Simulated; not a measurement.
# Be2Li2P2, a composed functional: a self-consistent calculation at fixed positions

Program: an electronic-structure code (development build), plane waves with its own PAW datasets. The cell matches entry 9008325 of the Crystallography Open Database, at 0.997 times its volume per atom.

## Input

Lengths are in Å, energies in eV and positions fractional. Keys for the starting density, mixing and convergence are left out.

```yaml
crystal:
  lattice:
    - [3.612941, 0.0, 0.0]
    - [0.0, 3.612941, 0.0]
    - [0.0, 0.0, 6.025231]
  atoms:
    - { symbol: Be, position: [0.0, 0.0, 0.0] }
    - { symbol: Be, position: [0.5, 0.5, 0.0] }
    - { symbol: Li, position: [0.5, 0.0, 0.659] }
    - { symbol: Li, position: [0.0, 0.5, 0.341] }
    - { symbol: P, position: [0.5, 0.0, 0.219] }
    - { symbol: P, position: [0.0, 0.5, 0.781] }
kpoints:
  mp_grid: { grid: [3, 3, 2], shift: [0, 0, 0] }
magnetization:
  spin_polarized: false
scf:
  occupations: { method: fermi_dirac }
hamiltonian:
  pseudopotentials: { kind: paw }
  xc: { preset: r2scan0, exx: 0.078 }
basis:
  ecutwfc: 500
```

## Result

The hybrid ran on the mesh above. Its free energy and density were then corrected to a 5×5×3 mesh, by adding the change that an r2SCAN run showed between the two meshes.

- Free energy: -2119.0992 eV per cell, -353.1832 eV per atom (its zero depends on the PAW datasets)
- Valence electrons: 20
- k-points at the start of the run: 6
- Spin: not polarised

Electrons near each atom are the smooth valence density's integral over a sphere (radii in Å: Be 1.31, Li 1.40, P 1.39). The spheres may overlap, only waves up to 11 Å⁻¹ are summed, and the values aren't ionic charges.

| Atom | Electrons |
|---|---|
| Be 1 | 2.20 |
| Be 2 | 2.20 |
| Li 3 | 2.75 |
| Li 4 | 2.75 |
| P 5 | 4.80 |
| P 6 | 4.80 |

Long-wave Fourier components of the smooth valence density, as its integral over the cell times exp(-iG·r), in electrons:

| h k l | d, Å | Re | Im |
|---|---|---|---|
| 0 0 1 | 6.025 | 1.73 | 0.00 |
| 0 1 1 | 3.099 | 0.00 | -0.78 |
| 0 1 -1 | 3.099 | 0.00 | 0.78 |
| 1 0 1 | 3.099 | 0.00 | 0.78 |
| 1 0 -1 | 3.099 | 0.00 | -0.78 |
| 0 0 2 | 3.013 | -3.87 | 0.00 |
| 1 1 0 | 2.555 | -5.09 | 0.00 |
| 1 -1 0 | 2.555 | -5.09 | 0.00 |
| 1 1 1 | 2.352 | 1.86 | 0.00 |
| 1 1 -1 | 2.352 | 1.86 | 0.00 |
| 1 -1 1 | 2.352 | 1.86 | 0.00 |
| 1 -1 -1 | 2.352 | 1.86 | 0.00 |
| 0 1 2 | 2.314 | 0.00 | -3.58 |
| 0 1 -2 | 2.314 | 0.00 | 3.58 |

This state isn't known to be the ground state.
